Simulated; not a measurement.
# PdRb2Br6, PBE: a self-consistent calculation at fixed positions

Program: an electronic-structure code (development build), plane waves with its own PAW datasets. The cell is a known structure type with other elements put in, at an estimated volume. It was generated, and needn't be a real material.

## Input

Lengths are in Å, energies in eV and positions fractional. Keys for the starting density, mixing and convergence are left out.

```yaml
crystal:
  lattice:
    - [0.0, 5.194362, 5.194362]
    - [5.194362, 0.0, 5.194362]
    - [5.194362, 5.194362, 0.0]
  atoms:
    - { symbol: Pd, position: [0.0, 0.0, 0.0] }
    - { symbol: Rb, position: [0.25, 0.25, 0.25] }
    - { symbol: Rb, position: [0.75, 0.75, 0.75] }
    - { symbol: Br, position: [0.76, 0.24, 0.24] }
    - { symbol: Br, position: [0.24, 0.76, 0.24] }
    - { symbol: Br, position: [0.24, 0.76, 0.76] }
    - { symbol: Br, position: [0.76, 0.24, 0.76] }
    - { symbol: Br, position: [0.24, 0.24, 0.76] }
    - { symbol: Br, position: [0.76, 0.76, 0.24] }
kpoints:
  mp_grid: { grid: [3, 3, 3], shift: [0.0, 0.0, 0.0] }
magnetization:
  spin_polarized: false
scf:
  occupations: { method: fermi_dirac }
  lower_state_search: "off"
hamiltonian:
  pseudopotentials: { kind: paw }
  xc: pbe
total_charge: -2
basis:
  ecutwfc: 420
```

## Result

- Free energy: -30205.6218 eV per cell, -3356.1802 eV per atom (its zero depends on the PAW datasets)
- Energy extrapolated to zero smearing: -30205.5459 eV per cell
- Valence electrons: 80
- k-points at the start of the run: 4
- Spin: not polarised

Electrons near each atom are the smooth valence density's integral over a sphere (radii in Å: Pd 1.40, Rb 1.40, Br 1.40). The spheres may overlap, only waves up to 11 Å⁻¹ are summed, and the values aren't ionic charges.

| Atom | Electrons |
|---|---|
| Pd 1 | 17.55 |
| Rb 2 | 7.47 |
| Rb 3 | 7.47 |
| Br 4 | 6.19 |
| Br 5 | 6.19 |
| Br 6 | 6.19 |
| Br 7 | 6.19 |
| Br 8 | 6.19 |
| Br 9 | 6.19 |

Long-wave Fourier components of the smooth valence density, as its integral over the cell times exp(-iG·r), in electrons:

| h k l | d, Å | Re | Im |
|---|---|---|---|
| 0 0 1 | 5.998 | 18.0 | 0.00 |
| 0 1 0 | 5.998 | 18.0 | 0.00 |
| 1 0 0 | 5.998 | 18.0 | 0.00 |
| 1 1 1 | 5.998 | 18.0 | 0.00 |
| 0 1 1 | 5.194 | 12.9 | 0.00 |
| 1 0 1 | 5.194 | 12.9 | 0.00 |
| 1 1 0 | 5.194 | 12.9 | 0.00 |
| 0 1 -1 | 3.673 | 15.8 | 0.00 |
| 1 0 -1 | 3.673 | 15.8 | 0.00 |
| 1 1 2 | 3.673 | 15.8 | 0.00 |
| 1 2 1 | 3.673 | 15.8 | 0.00 |
| 1 -1 0 | 3.673 | 15.8 | 0.00 |
| 2 1 1 | 3.673 | 15.8 | 0.00 |
| 0 1 2 | 3.132 | 11.6 | 0.00 |

This state isn't known to be the ground state.
